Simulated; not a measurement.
# Ho3P4, PBE: a self-consistent calculation at fixed positions

Program: an electronic-structure code (development build), plane waves with its own PAW datasets. The cell is a crystal's, with a point defect. It was generated, and needn't be a real material.

## Input

Lengths are in Å, energies in eV and positions fractional. Keys for the starting density, mixing and convergence are left out.

```yaml
crystal:
  lattice:
    - [-2.867331, 2.737039, 5.617051]
    - [2.747505, -2.85576, 5.616499]
    - [2.820027, 2.809008, -0.059636]
  atoms:
    - { symbol: Ho, position: [0.014117, 0.001237, 0.015267] }
    - { symbol: Ho, position: [0.035442, 0.488121, 0.480144] }
    - { symbol: Ho, position: [0.524943, 0.469932, 0.997686] }
    - { symbol: P, position: [0.247243, 0.239896, 0.998196] }
    - { symbol: P, position: [0.274951, 0.729412, 0.528369] }
    - { symbol: P, position: [0.730106, 0.258198, 0.508313] }
    - { symbol: P, position: [0.752915, 0.742361, 0.005986] }
kpoints:
  mp_grid: { grid: [3, 3, 5], shift: [0.5, 0.0, 0.0] }
magnetization:
  spin_polarized: false
scf:
  occupations: { method: fermi_dirac }
  lower_state_search: "off"
hamiltonian:
  pseudopotentials: { kind: paw }
  xc: pbe
basis:
  ecutwfc: 420
```

## Result

- Free energy: -36978.1464 eV per cell, -5282.5923 eV per atom (its zero depends on the PAW datasets)
- Energy extrapolated to zero smearing: -36977.2142 eV per cell
- Valence electrons: 83
- k-points at the start of the run: 23
- Spin: not polarised

Electrons near each atom are the smooth valence density's integral over a sphere (radii in Å: Ho 1.40, P 1.39). The spheres may overlap, only waves up to 11 Å⁻¹ are summed, and the values aren't ionic charges.

| Atom | Electrons |
|---|---|
| Ho 1 | 18.91 |
| Ho 2 | 18.99 |
| Ho 3 | 19.05 |
| P 4 | 4.41 |
| P 5 | 4.40 |
| P 6 | 4.49 |
| P 7 | 4.18 |

Long-wave Fourier components of the smooth valence density, as its integral over the cell times exp(-iG·r), in electrons:

| h k l | d, Å | Re | Im |
|---|---|---|---|
| 1 0 0 | 6.475 | 17.3 | -2.86 |
| 0 1 0 | 6.475 | -19.0 | -5.09 |
| 1 1 0 | 5.615 | 18.1 | 1.25 |
| 0 0 1 | 3.979 | 15.9 | -2.67 |
| 1 -1 0 | 3.962 | 15.6 | -2.02 |
| 1 0 -1 | 3.421 | -13.2 | 7.63 |
| 0 1 -1 | 3.412 | 15.4 | -1.94 |
| 2 1 0 | 3.385 | -14.8 | 4.49 |
| 1 2 0 | 3.385 | 14.3 | -5.82 |
| 0 1 1 | 3.369 | 14.7 | -1.62 |
| 1 0 1 | 3.360 | -13.3 | 0.63 |
| 1 1 -1 | 3.293 | 34.0 | -4.59 |
| 2 0 0 | 3.238 | 32.2 | -13.0 |
| 0 2 0 | 3.237 | 33.3 | 6.38 |

This state isn't known to be the ground state.
